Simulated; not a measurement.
# Pd2As4, r2SCAN: a self-consistent calculation at fixed positions

Program: an electronic-structure code (development build), plane waves with its own PAW datasets. The cell is a known structure type with other elements put in, at an estimated volume. It was generated, and needn't be a real material.

## Input

Lengths are in Å, energies in eV and positions fractional. Keys for the starting density, mixing and convergence are left out.

```yaml
crystal:
  lattice:
    - [5.47112, 0.0, 0.0]
    - [0.0, 6.135682, 0.0]
    - [0.0, 0.0, 2.922454]
  atoms:
    - { symbol: Pd, position: [0.0, 0.0, 0.0] }
    - { symbol: Pd, position: [0.5, 0.5, 0.5] }
    - { symbol: As, position: [0.1812, 0.359, 0.0] }
    - { symbol: As, position: [0.8188, 0.641, 0.0] }
    - { symbol: As, position: [0.6812, 0.141, 0.5] }
    - { symbol: As, position: [0.3188, 0.859, 0.5] }
kpoints:
  mp_grid: { grid: [4, 3, 6], shift: [0.0, 0.0, 0.0] }
magnetization:
  spin_polarized: false
scf:
  occupations: { method: fermi_dirac }
  lower_state_search: "off"
hamiltonian:
  pseudopotentials: { kind: paw }
  xc: r2scan
basis:
  ecutwfc: 500
```

## Result

- Free energy: -33429.9298 eV per cell, -5571.6550 eV per atom (its zero depends on the PAW datasets)
- Energy extrapolated to zero smearing: -33429.8903 eV per cell
- Valence electrons: 96
- k-points at the start of the run: 24
- Spin: not polarised

Electrons near each atom are the smooth valence density's integral over a sphere (radii in Å: Pd 1.40, As 1.40). The spheres may overlap, only waves up to 11 Å⁻¹ are summed, and the values aren't ionic charges.

| Atom | Electrons |
|---|---|
| Pd 1 | 17.85 |
| Pd 2 | 17.85 |
| As 3 | 14.27 |
| As 4 | 14.27 |
| As 5 | 14.27 |
| As 6 | 14.27 |

Long-wave Fourier components of the smooth valence density, as the integral over the cell of the density times exp(-iG·r), in electrons:

| h k l | d, Å | Re | Im |
|---|---|---|---|
| 1 1 0 | 4.083 | 15.6 | 0.00 |
| 1 -1 0 | 4.083 | 15.6 | 0.00 |
| 0 2 0 | 3.068 | 15.6 | 0.00 |
| 2 0 0 | 2.736 | -2.90 | 0.00 |
| 1 2 0 | 2.676 | 32.9 | 0.00 |
| 1 -2 0 | 2.676 | -32.9 | 0.00 |
| 0 1 1 | 2.639 | -2.39 | 0.00 |
| 0 1 -1 | 2.639 | -2.39 | 0.00 |
| 1 0 1 | 2.578 | 35.4 | 0.00 |
| 1 0 -1 | 2.578 | 35.4 | 0.00 |
| 2 1 0 | 2.498 | -20.7 | 0.00 |
| 2 -1 0 | 2.498 | 20.7 | 0.00 |
| 1 1 1 | 2.377 | -23.7 | 0.00 |
| 1 1 -1 | 2.377 | -23.7 | 0.00 |

This state isn't known to be the ground state.
